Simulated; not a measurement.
# Au2ZnIn, revPBE: a self-consistent calculation at fixed positions

Program: an electronic-structure code (development build), plane waves with its own PAW datasets. The cell is a known structure type with other elements put in, at an estimated volume, with no exact symmetry. It was generated, and needn't be a real material.

## Input

Lengths are in Å, energies in eV and positions fractional. Keys for the starting density, mixing and convergence are left out.

```yaml
crystal:
  lattice:
    - [0.00349354, 3.45353061, 3.48327975]
    - [3.47452115, 0.00614931, 3.48062398]
    - [3.46760683, 3.44396052, 0.01306363]
  atoms:
    - { symbol: Au, position: [0.173467, 0.304345, 0.178712] }
    - { symbol: Au, position: [0.83489, 0.812523, 0.699393] }
    - { symbol: Zn, position: [0.418926, 0.522013, 0.618208] }
    - { symbol: In, position: [0.875206, 0.037331, 0.05989] }
kpoints:
  mp_grid: { grid: [5, 5, 5], shift: [0.5, 0.0, 0.0] }
magnetization:
  spin_polarized: false
scf:
  occupations: { method: gaussian, width: 0.2363 }
  lower_state_search: "off"
hamiltonian:
  pseudopotentials: { kind: paw }
  xc: revpbe
basis:
  ecutwfc: 420
```

## Result

- Free energy: -35244.8213 eV per cell, -8811.2053 eV per atom (its zero depends on the PAW datasets)
- Energy extrapolated to zero smearing: -35244.7985 eV per cell
- Valence electrons: 63
- k-points at the start of the run: 63
- Spin: not polarised

Electrons near each atom are the smooth valence density's integral over a sphere (radii in Å: Au 1.40, Zn 1.40, In 1.40). The spheres may overlap, only waves up to 11 Å⁻¹ are summed, and the values aren't ionic charges.

| Atom | Electrons |
|---|---|
| Au 1 | 17.93 |
| Au 2 | 17.94 |
| Zn 3 | 11.42 |
| In 4 | 11.49 |

Long-wave Fourier components of the smooth valence density, as its integral over the cell times exp(-iG·r), in electrons:

| h k l | d, Å | Re | Im |
|---|---|---|---|
| 1 1 1 | 4.008 | -15.9 | 5.26 |
| 1 0 0 | 4.003 | 12.1 | 1.46 |
| 0 1 0 | 3.998 | 0.20 | -1.10 |
| 0 0 1 | 3.988 | 3.31 | 3.78 |
| 1 1 0 | 3.475 | -5.26 | 16.5 |
| 0 1 1 | 3.469 | -13.5 | -12.3 |
| 1 0 1 | 3.446 | -4.12 | -6.43 |
| 1 2 1 | 2.459 | 27.0 | -9.69 |
| 2 1 1 | 2.453 | 19.3 | 5.73 |
| 1 0 -1 | 2.452 | 20.4 | 5.83 |
| 1 -1 0 | 2.446 | 24.8 | 15.3 |
| 1 1 2 | 2.443 | 23.0 | -2.48 |
| 0 1 -1 | 2.441 | 25.8 | -7.74 |
| 2 2 1 | 2.098 | 9.77 | -2.12 |

This state isn't known to be the ground state.
